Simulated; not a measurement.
# MnKCs2F6, PBE with spin-orbit coupling: a self-consistent calculation at fixed positions

Program: an electronic-structure code (development build), plane waves with its own PAW datasets. The cell is strained, with displaced atoms. It was generated, and needn't be a real material.

## Input

Lengths are in Å, energies in eV and positions fractional. Keys for the starting density, mixing and convergence are left out.

```yaml
crystal:
  lattice:
    - [0.026443, 4.557254, 4.511455]
    - [4.624287, -0.041902, 4.5798]
    - [4.547047, 4.548358, 0.035338]
  atoms:
    - { symbol: Mn, position: [0.990496, 0.014927, 0.005908] }
    - { symbol: K, position: [0.517626, 0.507429, 0.47851] }
    - { symbol: Cs, position: [0.254742, 0.25357, 0.236612] }
    - { symbol: Cs, position: [0.732126, 0.767923, 0.753475] }
    - { symbol: F, position: [0.209605, 0.19688, 0.801844] }
    - { symbol: F, position: [0.82417, 0.763377, 0.202569] }
    - { symbol: F, position: [0.785438, 0.214755, 0.226758] }
    - { symbol: F, position: [0.200691, 0.788601, 0.815458] }
    - { symbol: F, position: [0.200621, 0.785264, 0.218973] }
    - { symbol: F, position: [0.823428, 0.210989, 0.769899] }
kpoints:
  mp_grid: { grid: [4, 4, 4], shift: [0.0, 0.0, 0.0] }
magnetization:
  noncollinear: true
  spin_orbit: true
scf:
  occupations: { method: fermi_dirac }
hamiltonian:
  pseudopotentials: { kind: paw_fr }
  xc: pbe
basis:
  ecutwfc: 420
```

## Result

- Free energy: -21645.6765 eV per cell, -2164.5677 eV per atom (its zero depends on the PAW datasets)
- Energy extrapolated to zero smearing: -21645.4906 eV per cell
- Valence electrons: 84
- k-points at the start of the run: 36
- Spin: spinor wavefunctions, with every site's spin moment under 0.01 μB

Electrons near each atom are the smooth valence density's integral over a sphere (radii in Å: Mn 1.40, K 1.40, Cs 1.40, F 0.96). The spheres may overlap, only waves up to 11 Å⁻¹ are summed, and the values aren't ionic charges.

| Atom | Electrons |
|---|---|
| Mn 1 | 15.70 |
| K 2 | 7.86 |
| Cs 3 | 6.69 |
| Cs 4 | 6.69 |
| F 5 | 6.73 |
| F 6 | 6.71 |
| F 7 | 6.71 |
| F 8 | 6.70 |
| F 9 | 6.70 |
| F 10 | 6.72 |

Long-wave Fourier components of the smooth valence density, as its integral over the cell times exp(-iG·r), in electrons:

| h k l | d, Å | Re | Im |
|---|---|---|---|
| 0 1 0 | 5.335 | 15.1 | -0.50 |
| 1 1 1 | 5.271 | 16.0 | -1.16 |
| 1 0 0 | 5.229 | 17.9 | 0.78 |
| 0 0 1 | 5.216 | 16.1 | -1.90 |
| 1 0 1 | 4.574 | 22.8 | -2.57 |
| 0 1 1 | 4.571 | 22.5 | 2.99 |
| 1 1 0 | 4.527 | 22.8 | -1.77 |
| 1 2 1 | 3.254 | 14.0 | -2.97 |
| 1 -1 0 | 3.251 | 14.5 | -0.30 |
| 0 1 -1 | 3.229 | 13.7 | -2.00 |
| 1 1 2 | 3.216 | 14.3 | 1.82 |
| 2 1 1 | 3.206 | 16.1 | 0.69 |
| 1 0 -1 | 3.181 | 14.9 | -2.32 |
| 0 2 1 | 2.782 | 1.27 | -0.76 |

A later search on this cell and these settings reached a state 125 meV per atom lower, so the state above isn't the ground state.
